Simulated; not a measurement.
# Co2F6, a composed functional +U: a self-consistent calculation at fixed positions

Program: an electronic-structure code (development build), plane waves with its own PAW datasets. The cell is a known structure type with other elements put in, at an estimated volume. It was generated, and needn't be a real material.

## Input

Lengths are in Å, energies in eV and positions fractional. Keys for the starting density, mixing and convergence are left out.

```yaml
crystal:
  lattice:
    - [2.224908, -1.577066, -4.00489]
    - [0.0, 2.727157, -4.00489]
    - [3.050936, 1.577066, 4.00489]
  atoms:
    - { symbol: Co, position: [0.0, 0.0, 0.0], spin: 3.0 }
    - { symbol: Co, position: [0.5, 0.5, 0.5], spin: -3.0 }
    - { symbol: F, position: [0.9, 0.6, 0.75] }
    - { symbol: F, position: [0.25, 0.9, 0.75] }
    - { symbol: F, position: [0.6, 0.25, 0.75] }
    - { symbol: F, position: [0.1, 0.4, 0.25] }
    - { symbol: F, position: [0.75, 0.1, 0.25] }
    - { symbol: F, position: [0.4, 0.75, 0.25] }
kpoints:
  mp_grid: { grid: [5, 5, 4], shift: [0.5, 0.5, 0.0] }
magnetization:
  spin_polarized: true
scf:
  occupations: { method: fermi_dirac }
hamiltonian:
  pseudopotentials: { kind: paw }
  xc: { exchange: r2scan, correlation: pbe }
  hubbard:
    projectors: all-electron-ortho-atomic
    sites: [{ species: Co, l: d, u_eff: 5.44 }]
basis:
  ecutwfc: 500
```

## Result

- Free energy: -15117.3368 eV per cell, -1889.6671 eV per atom (its zero depends on the PAW datasets)
- Energy extrapolated to zero smearing: -15117.3368 eV per cell
- Valence electrons: 76
- k-points at the start of the run: 51
- Spin: collinear
- Total spin moment of the cell: about 0.0 μB

Electrons near each atom are the smooth valence density's integral over a sphere (radii in Å: Co 1.39, F 0.96). The spheres may overlap, only waves up to 11 Å⁻¹ are summed, and the values aren't ionic charges. The spin moments are the program's own, from other spheres that don't overlap.

| Atom | Electrons | Spin moment, μB |
|---|---|---|
| Co 1 | 16.79 | 3.27 |
| Co 2 | 16.79 | -3.27 |
| F 3 | 6.78 | 0.00 |
| F 4 | 6.78 | 0.03 |
| F 5 | 6.78 | -0.03 |
| F 6 | 6.78 | 0.00 |
| F 7 | 6.78 | 0.03 |
| F 8 | 6.78 | -0.03 |

Long-wave Fourier components of the smooth valence density, as its integral over the cell times exp(-iG·r), in electrons:

| h k l | d, Å | Re | Im |
|---|---|---|---|
| 1 1 0 | 3.558 | 28.0 | 0.00 |
| 1 0 -1 | 3.558 | 28.1 | 0.00 |
| 0 1 -1 | 3.558 | 28.1 | 0.00 |
| 0 1 1 | 2.620 | 20.8 | 0.00 |
| 1 1 -2 | 2.620 | 20.8 | 0.00 |
| 1 0 1 | 2.620 | 20.8 | 0.00 |
| 1 2 -1 | 2.423 | 7.33 | 0.00 |
| 1 -1 0 | 2.423 | 7.41 | 0.00 |
| 2 1 -1 | 2.423 | 7.33 | 0.00 |
| 1 0 -2 | 2.261 | 0.14 | 0.00 |
| 0 1 -2 | 2.261 | -0.14 | 0.00 |
| 0 0 2 | 2.237 | -6.25 | 0.00 |
| 1 2 0 | 2.130 | 22.1 | 0.00 |
| 2 1 0 | 2.130 | -22.0 | 0.00 |

This state isn't known to be the ground state.
